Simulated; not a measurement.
# Ge2Se2Zr2, a composed functional: a self-consistent calculation at fixed positions

Program: an electronic-structure code (development build), plane waves with its own PAW datasets. The cell is a known structure type with other elements put in, at an estimated volume. It was generated, and needn't be a real material.

## Input

Lengths are in Å, energies in eV and positions fractional. Keys for the starting density, mixing and convergence are left out.

```yaml
crystal:
  lattice:
    - [3.66306, 0.0, 0.0]
    - [0.0, 3.66306, 0.0]
    - [0.0, 0.0, 8.450106]
  atoms:
    - { symbol: Ge, position: [0.0, 0.0, 0.0] }
    - { symbol: Ge, position: [0.5, 0.5, 0.0] }
    - { symbol: Se, position: [0.5, 0.0, 0.6219] }
    - { symbol: Se, position: [0.0, 0.5, 0.3781] }
    - { symbol: Zr, position: [0.5, 0.0, 0.2574] }
    - { symbol: Zr, position: [0.0, 0.5, 0.7426] }
kpoints:
  mp_grid: { grid: [3, 3, 1], shift: [0, 0, 0] }
magnetization:
  spin_polarized: false
scf:
  occupations: { method: methfessel_paxton, width: 0.0245 }
hamiltonian:
  pseudopotentials: { kind: paw }
  xc:
    exchange: pbe
    correlation: pbe
    exx: { coeff: 0.142, omega: 0.208 }
basis:
  ecutwfc: 420
```

## Result

The hybrid ran on the mesh above. Its free energy and density were then corrected to a 5×5×2 mesh, by adding the change that a PBE run showed between the two meshes.

- Free energy: -27907.5549 eV per cell, -4651.2591 eV per atom (its zero depends on the PAW datasets)
- Valence electrons: 84
- k-points at the start of the run: 3
- Spin: not polarised

Electrons near each atom are the smooth valence density's integral over a sphere (radii in Å: Ge 1.40, Se 1.40, Zr 1.40). The spheres may overlap, only waves up to 11 Å⁻¹ are summed, and the values aren't ionic charges.

| Atom | Electrons |
|---|---|
| Ge 1 | 13.28 |
| Ge 2 | 13.28 |
| Se 3 | 15.16 |
| Se 4 | 15.16 |
| Zr 5 | 9.95 |
| Zr 6 | 9.95 |

Long-wave Fourier components of the smooth valence density, as its integral over the cell times exp(-iG·r), in electrons:

| h k l | d, Å | Re | Im |
|---|---|---|---|
| 0 0 1 | 8.450 | 3.67 | 0.00 |
| 0 0 2 | 4.225 | 7.64 | 0.00 |
| 0 1 1 | 3.361 | 0.00 | 2.94 |
| 0 1 -1 | 3.361 | 0.00 | -2.94 |
| 1 0 1 | 3.361 | 0.00 | -2.94 |
| 1 0 -1 | 3.361 | 0.00 | 2.94 |
| 0 0 3 | 2.817 | 33.8 | 0.00 |
| 0 1 2 | 2.768 | 0.00 | -19.7 |
| 0 1 -2 | 2.768 | 0.00 | 19.7 |
| 1 0 2 | 2.768 | 0.00 | 19.7 |
| 1 0 -2 | 2.768 | 0.00 | -19.7 |
| 1 1 0 | 2.590 | -11.6 | 0.00 |
| 1 -1 0 | 2.590 | -11.6 | 0.00 |
| 1 1 1 | 2.476 | 31.2 | 0.00 |

This state isn't known to be the ground state.
